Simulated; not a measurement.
# S8Sc4Mn2Pb4Cl4Ru4, r2SCAN: a self-consistent calculation at fixed positions

Program: an electronic-structure code (development build), plane waves with its own PAW datasets. The cell is a stack of two films. It was generated, and needn't be a real material.

## Input

Lengths are in Å, energies in eV and positions fractional. Keys for the starting density, mixing and convergence are left out.

```yaml
crystal:
  lattice:
    - [7.443023, -0.058593, -0.12065]
    - [-0.079001, 10.070073, 0.060005]
    - [-0.137, 0.050535, 8.274611]
  atoms:
    - { symbol: S, position: [0.111853, 0.044529, 0.349023] }
    - { symbol: S, position: [0.35048, 0.807116, 0.109011] }
    - { symbol: S, position: [0.59374, 0.054342, 0.362831] }
    - { symbol: S, position: [0.854357, 0.295447, 0.141206] }
    - { symbol: S, position: [0.353245, 0.281217, 0.134615] }
    - { symbol: S, position: [0.078773, 0.545844, 0.369994] }
    - { symbol: S, position: [0.859912, 0.792291, 0.119818] }
    - { symbol: S, position: [0.611602, 0.535863, 0.357806] }
    - { symbol: Sc, position: [0.586958, 0.307186, 0.355234] }
    - { symbol: Sc, position: [0.863904, 0.549938, 0.127442] }
    - { symbol: Sc, position: [0.090252, 0.285591, 0.361198] }
    - { symbol: Sc, position: [0.350334, 0.047063, 0.130773] }
    - { symbol: Mn, position: [0.846585, 0.927837, 0.371417] }
    - { symbol: Mn, position: [0.356846, 0.669257, 0.359944] }
    - { symbol: Pb, position: [0.101543, 0.190215, 0.856355] }
    - { symbol: Pb, position: [0.823041, 0.916546, 0.631436] }
    - { symbol: Pb, position: [0.607882, 0.411247, 0.854363] }
    - { symbol: Pb, position: [0.335547, 0.688297, 0.637593] }
    - { symbol: Cl, position: [0.470774, 0.835308, 0.846637] }
    - { symbol: Cl, position: [0.458966, 0.253289, 0.652889] }
    - { symbol: Cl, position: [0.965985, 0.760224, 0.844052] }
    - { symbol: Cl, position: [0.971562, 0.334368, 0.633464] }
    - { symbol: Ru, position: [0.735374, 0.085669, 0.847047] }
    - { symbol: Ru, position: [0.184674, 0.997273, 0.642484] }
    - { symbol: Ru, position: [0.24178, 0.506882, 0.850218] }
    - { symbol: Ru, position: [0.690208, 0.586971, 0.635415] }
kpoints:
  mp_grid: { grid: [3, 2, 2], shift: [0.5, 0.0, 0.5] }
magnetization:
  spin_polarized: false
scf:
  occupations: { method: fermi_dirac }
  lower_state_search: "off"
hamiltonian:
  pseudopotentials: { kind: paw }
  xc: r2scan
basis:
  ecutwfc: 500
```

## Result

- Free energy: -99195.0700 eV per cell, -3815.1950 eV per atom (its zero depends on the PAW datasets)
- Energy extrapolated to zero smearing: -99194.6092 eV per cell
- Valence electrons: 270
- k-points at the start of the run: 6
- Spin: not polarised

Electrons near each atom are the smooth valence density's integral over a sphere (radii in Å: S 1.32, Sc 1.40, Mn 1.40, Pb 1.40, Cl 1.28, Ru 1.40). The spheres may overlap, only waves up to 11 Å⁻¹ are summed, and the values aren't ionic charges.

| Atom | Electrons |
|---|---|
| S 1 | 5.48 |
| S 2 | 5.28 |
| S 3 | 5.40 |
| S 4 | 5.37 |
| S 5 | 5.44 |
| S 6 | 5.35 |
| S 7 | 5.25 |
| S 8 | 5.53 |
| Sc 9 | 9.61 |
| Sc 10 | 9.47 |
| Sc 11 | 9.54 |
| Sc 12 | 9.60 |
| Mn 13 | 14.81 |
| Mn 14 | 14.47 |
| Pb 15 | 12.06 |
| Pb 16 | 12.40 |
| Pb 17 | 12.09 |
| Pb 18 | 12.28 |
| Cl 19 | 6.24 |
| Cl 20 | 6.24 |
| Cl 21 | 6.20 |
| Cl 22 | 6.28 |
| Ru 23 | 14.80 |
| Ru 24 | 14.84 |
| Ru 25 | 14.78 |
| Ru 26 | 14.92 |

Long-wave Fourier components of the smooth valence density, as its integral over the cell times exp(-iG·r), in electrons:

| h k l | d, Å | Re | Im |
|---|---|---|---|
| 0 1 0 | 10.069 | 1.25 | -0.61 |
| 0 0 1 | 8.271 | -20.1 | 23.3 |
| 1 0 0 | 7.439 | -0.22 | 0.79 |
| 0 1 1 | 6.428 | -7.15 | -16.4 |
| 0 1 -1 | 6.355 | -3.76 | -17.1 |
| 1 -1 0 | 6.028 | 19.1 | 11.0 |
| 1 1 0 | 5.940 | 22.0 | -2.86 |
| 1 0 -1 | 5.623 | -0.11 | -1.96 |
| 1 0 1 | 5.444 | -0.44 | -3.22 |
| 0 2 0 | 5.034 | 18.0 | -10.9 |
| 1 -1 -1 | 4.951 | -8.23 | -21.2 |
| 1 1 -1 | 4.869 | -18.4 | -11.7 |
| 1 -1 1 | 4.796 | -27.2 | 4.07 |
| 1 1 1 | 4.781 | -18.7 | 19.1 |

This state isn't known to be the ground state.
